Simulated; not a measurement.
# Ba6Al2Fe, r2SCANh: a self-consistent calculation at fixed positions

Program: an electronic-structure code (development build), plane waves with its own PAW datasets. The cell is a known structure type with other elements put in, then strained and with its atoms displaced. It was generated, and needn't be a real material.

## Input

Lengths are in Å, energies in eV and positions fractional. Keys for the starting density, mixing and convergence are left out.

```yaml
crystal:
  lattice:
    - [9.887947, -0.043104, -0.016144]
    - [-4.981302, 8.502011, -0.005391]
    - [-0.006849, -0.006595, 4.106006]
  atoms:
    - { symbol: Ba, position: [0.248501, 0.990178, 0.500076] }
    - { symbol: Ba, position: [0.77458, 0.765334, 0.542709] }
    - { symbol: Ba, position: [0.999703, 0.270457, 0.483235] }
    - { symbol: Al, position: [0.344827, 0.677297, 0.487117] }
    - { symbol: Al, position: [0.703738, 0.355382, 0.419289] }
    - { symbol: Fe, position: [0.959935, 0.948438, 0.064927] }
    - { symbol: Ba, position: [0.610225, 0.990905, 0.023278] }
    - { symbol: Ba, position: [0.388519, 0.365409, 0.958655] }
    - { symbol: Ba, position: [0.009591, 0.601373, 0.042966] }
kpoints:
  mp_grid: { grid: [1, 1, 3], shift: [0, 0, 0] }
magnetization:
  spin_polarized: false
scf:
  occupations: { method: fermi_dirac }
hamiltonian:
  pseudopotentials: { kind: paw }
  xc: r2scanh
basis:
  ecutwfc: 500
```

## Result

The hybrid ran on the mesh above. Its free energy and density were then corrected to a 2×2×5 mesh, by adding the change that an r2SCAN run showed between the two meshes.

- Free energy: -41348.1041 eV per cell, -4594.2338 eV per atom (its zero depends on the PAW datasets)
- Valence electrons: 82
- k-points at the start of the run: 2
- Spin: not polarised

Electrons near each atom are the smooth valence density's integral over a sphere (radii in Å: Ba 1.40, Al 1.40, Fe 1.40). The spheres may overlap, only waves up to 11 Å⁻¹ are summed, and the values aren't ionic charges.

| Atom | Electrons |
|---|---|
| Ba 1 | 7.40 |
| Ba 2 | 7.50 |
| Ba 3 | 7.39 |
| Al 4 | 1.76 |
| Al 5 | 1.79 |
| Fe 6 | 15.46 |
| Ba 7 | 7.38 |
| Ba 8 | 7.35 |
| Ba 9 | 7.41 |

Long-wave Fourier components of the smooth valence density, as its integral over the cell times exp(-iG·r), in electrons:

| h k l | d, Å | Re | Im |
|---|---|---|---|
| 1 -1 0 | 8.575 | 14.6 | -1.61 |
| 1 0 0 | 8.510 | 18.1 | 3.58 |
| 0 1 0 | 8.480 | 16.1 | 4.99 |
| 2 -1 0 | 4.944 | 1.60 | 1.85 |
| 1 -2 0 | 4.926 | 4.49 | -3.84 |
| 1 1 0 | 4.889 | -0.86 | 9.90 |
| 2 -2 0 | 4.287 | 15.0 | -5.38 |
| 2 0 0 | 4.255 | 12.3 | 7.98 |
| 0 2 0 | 4.240 | 10.7 | 12.4 |
| 0 0 1 | 4.106 | 9.47 | -6.14 |
| 1 -1 -1 | 3.705 | 6.64 | 0.04 |
| 1 0 -1 | 3.704 | 2.81 | 9.63 |
| 1 -1 1 | 3.701 | 6.18 | -1.36 |
| 0 1 -1 | 3.700 | 4.46 | 7.67 |

This state isn't known to be the ground state.
